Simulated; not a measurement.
# Li6Pr2Se4, PBE: a self-consistent calculation at fixed positions

Program: an electronic-structure code (development build), plane waves with its own PAW datasets. The cell is a known structure type with other elements put in, at an estimated volume. It was generated, and needn't be a real material.

## Input

Lengths are in Å, energies in eV and positions fractional. Keys for the starting density, mixing and convergence are left out.

```yaml
crystal:
  lattice:
    - [4.47187377, 7.74550694, 0.0]
    - [-2.23593688, 3.87275347, 0.0]
    - [0.0, 0.0, 7.12384013]
  atoms:
    - { symbol: Li, position: [0.16665, 0.3334, 0.644] }
    - { symbol: Li, position: [0.66665, 0.3334, 0.644] }
    - { symbol: Li, position: [0.33335, 0.6666, 0.356] }
    - { symbol: Li, position: [0.83335, 0.6666, 0.356] }
    - { symbol: Li, position: [0.0, 0.0, 0.5] }
    - { symbol: Li, position: [0.5, 0.0, 0.5] }
    - { symbol: Pr, position: [0.0, 0.0, 0.0], spin: 2.0 }
    - { symbol: Pr, position: [0.5, 0.0, 0.0], spin: 2.0 }
    - { symbol: Se, position: [0.16665, 0.3334, 0.25219] }
    - { symbol: Se, position: [0.66665, 0.3334, 0.25219] }
    - { symbol: Se, position: [0.33335, 0.6666, 0.74781] }
    - { symbol: Se, position: [0.83335, 0.6666, 0.74781] }
kpoints:
  mp_grid: { grid: [3, 5, 3], shift: [0.0, 0.0, 0.0] }
magnetization:
  spin_polarized: true
scf:
  occupations: { method: cold, width: 0.2109 }
hamiltonian:
  pseudopotentials: { kind: paw }
  xc: pbe
basis:
  ecutwfc: 420
```

## Result

- Free energy: -36986.5439 eV per cell, -3082.2120 eV per atom (its zero depends on the PAW datasets)
- Energy extrapolated to zero smearing: -36986.5523 eV per cell
- Valence electrons: 108
- k-points at the start of the run: 23
- Spin: collinear
- Total spin moment of the cell: about 6.2 μB

Electrons near each atom are the smooth valence density's integral over a sphere (radii in Å: Li 1.40, Pr 1.40, Se 1.40). The spheres may overlap, only waves up to 11 Å⁻¹ are summed, and the values aren't ionic charges. The spin moments are the program's own, from other spheres that don't overlap.

| Atom | Electrons | Spin moment, μB |
|---|---|---|
| Li 1 | 2.71 | 0.02 |
| Li 2 | 2.71 | 0.02 |
| Li 3 | 2.71 | 0.02 |
| Li 4 | 2.71 | 0.02 |
| Li 5 | 2.56 | 0.05 |
| Li 6 | 2.56 | 0.05 |
| Pr 7 | 10.52 | 2.51 |
| Pr 8 | 10.52 | 2.51 |
| Se 9 | 15.06 | -0.01 |
| Se 10 | 15.06 | -0.01 |
| Se 11 | 15.06 | -0.01 |
| Se 12 | 15.06 | -0.01 |

Long-wave Fourier components of the smooth valence density, as its integral over the cell times exp(-iG·r), in electrons:

| h k l | d, Å | Re | Im |
|---|---|---|---|
| 0 0 1 | 7.124 | 9.33 | 0.00 |
| 2 0 0 | 3.873 | -9.90 | 0.00 |
| 0 1 0 | 3.873 | -9.96 | 0.00 |
| 2 1 0 | 3.873 | -9.91 | 0.00 |
| 0 0 2 | 3.562 | -32.3 | 0.00 |
| 2 0 1 | 3.402 | -23.2 | 0.00 |
| 2 0 -1 | 3.402 | 47.6 | 0.00 |
| 0 1 1 | 3.402 | -23.2 | 0.00 |
| 0 1 -1 | 3.402 | 47.6 | 0.00 |
| 2 1 1 | 3.402 | 47.6 | 0.00 |
| 2 1 -1 | 3.402 | -23.2 | 0.00 |
| 2 0 2 | 2.622 | 28.5 | 0.00 |
| 2 0 -2 | 2.622 | 37.9 | 0.00 |
| 0 1 2 | 2.622 | 28.5 | 0.00 |

This state isn't known to be the ground state. An open f shell has many self-consistent states, and a run often ends in a higher one.
